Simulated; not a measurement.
# Ir2Eu4Pd6, BLYP: a self-consistent calculation at fixed positions

Program: an electronic-structure code (development build), plane waves with its own PAW datasets. The cell is a known structure type with other elements put in, then strained and with its atoms displaced. It was generated, and needn't be a real material.

## Input

Lengths are in Å, energies in eV and positions fractional. Keys for the starting density, mixing and convergence are left out.

```yaml
crystal:
  lattice:
    - [5.494237, 0.005539, -0.035363]
    - [-2.742322, 4.762549, -0.023245]
    - [-0.054124, -0.07233, 8.716885]
  atoms:
    - { symbol: Ir, position: [0.038453, 0.005074, 0.995928] }
    - { symbol: Ir, position: [0.978524, 0.005856, 0.506526] }
    - { symbol: Eu, position: [0.661734, 0.371442, 0.546219] }
    - { symbol: Eu, position: [0.341163, 0.676282, 0.038871] }
    - { symbol: Eu, position: [0.619087, 0.308164, 0.921807] }
    - { symbol: Eu, position: [0.295535, 0.637386, 0.438255] }
    - { symbol: Pd, position: [0.290078, 0.150349, 0.232313] }
    - { symbol: Pd, position: [0.121172, 0.287031, 0.767696] }
    - { symbol: Pd, position: [0.78198, 0.162915, 0.243342] }
    - { symbol: Pd, position: [0.679444, 0.867524, 0.733969] }
    - { symbol: Pd, position: [0.857912, 0.66341, 0.245355] }
    - { symbol: Pd, position: [0.156025, 0.785652, 0.767154] }
kpoints:
  mp_grid: { grid: [4, 4, 2], shift: [0.0, 0.0, 0.0] }
magnetization:
  spin_polarized: false
scf:
  occupations: { method: fermi_dirac }
  lower_state_search: "off"
hamiltonian:
  pseudopotentials: { kind: paw }
  xc: blyp
basis:
  ecutwfc: 420
```

## Result

- Free energy: -100977.1336 eV per cell, -8414.7611 eV per atom (its zero depends on the PAW datasets)
- Energy extrapolated to zero smearing: -100976.1902 eV per cell
- Valence electrons: 210
- k-points at the start of the run: 20
- Spin: not polarised

Electrons near each atom are the smooth valence density's integral over a sphere (radii in Å: Ir 1.40, Eu 1.40, Pd 1.40). The spheres may overlap, only waves up to 11 Å⁻¹ are summed, and the values aren't ionic charges.

| Atom | Electrons |
|---|---|
| Ir 1 | 16.21 |
| Ir 2 | 15.98 |
| Eu 3 | 14.86 |
| Eu 4 | 14.89 |
| Eu 5 | 14.90 |
| Eu 6 | 14.83 |
| Pd 7 | 17.56 |
| Pd 8 | 17.67 |
| Pd 9 | 17.38 |
| Pd 10 | 17.59 |
| Pd 11 | 17.44 |
| Pd 12 | 17.51 |

Long-wave Fourier components of the smooth valence density, as its integral over the cell times exp(-iG·r), in electrons:

| h k l | d, Å | Re | Im |
|---|---|---|---|
| 0 0 1 | 8.715 | 4.61 | 3.04 |
| 0 1 0 | 4.765 | 18.0 | -1.97 |
| 1 0 0 | 4.763 | 20.9 | -2.37 |
| 1 -1 0 | 4.756 | 11.4 | -2.64 |
| 0 0 2 | 4.358 | -22.1 | 4.23 |
| 1 0 -1 | 4.214 | -9.05 | -12.4 |
| 0 1 -1 | 4.211 | 14.3 | -3.86 |
| 1 -1 -1 | 4.179 | 13.4 | -6.25 |
| 1 -1 1 | 4.170 | -15.7 | -3.94 |
| 0 1 1 | 4.151 | -1.63 | -0.30 |
| 1 0 1 | 4.146 | 3.70 | -9.37 |
| 1 0 -2 | 3.247 | -19.4 | -8.78 |
| 0 1 -2 | 3.243 | -12.6 | 7.63 |
| 1 -1 -2 | 3.217 | 2.25 | 5.74 |

This state isn't known to be the ground state.
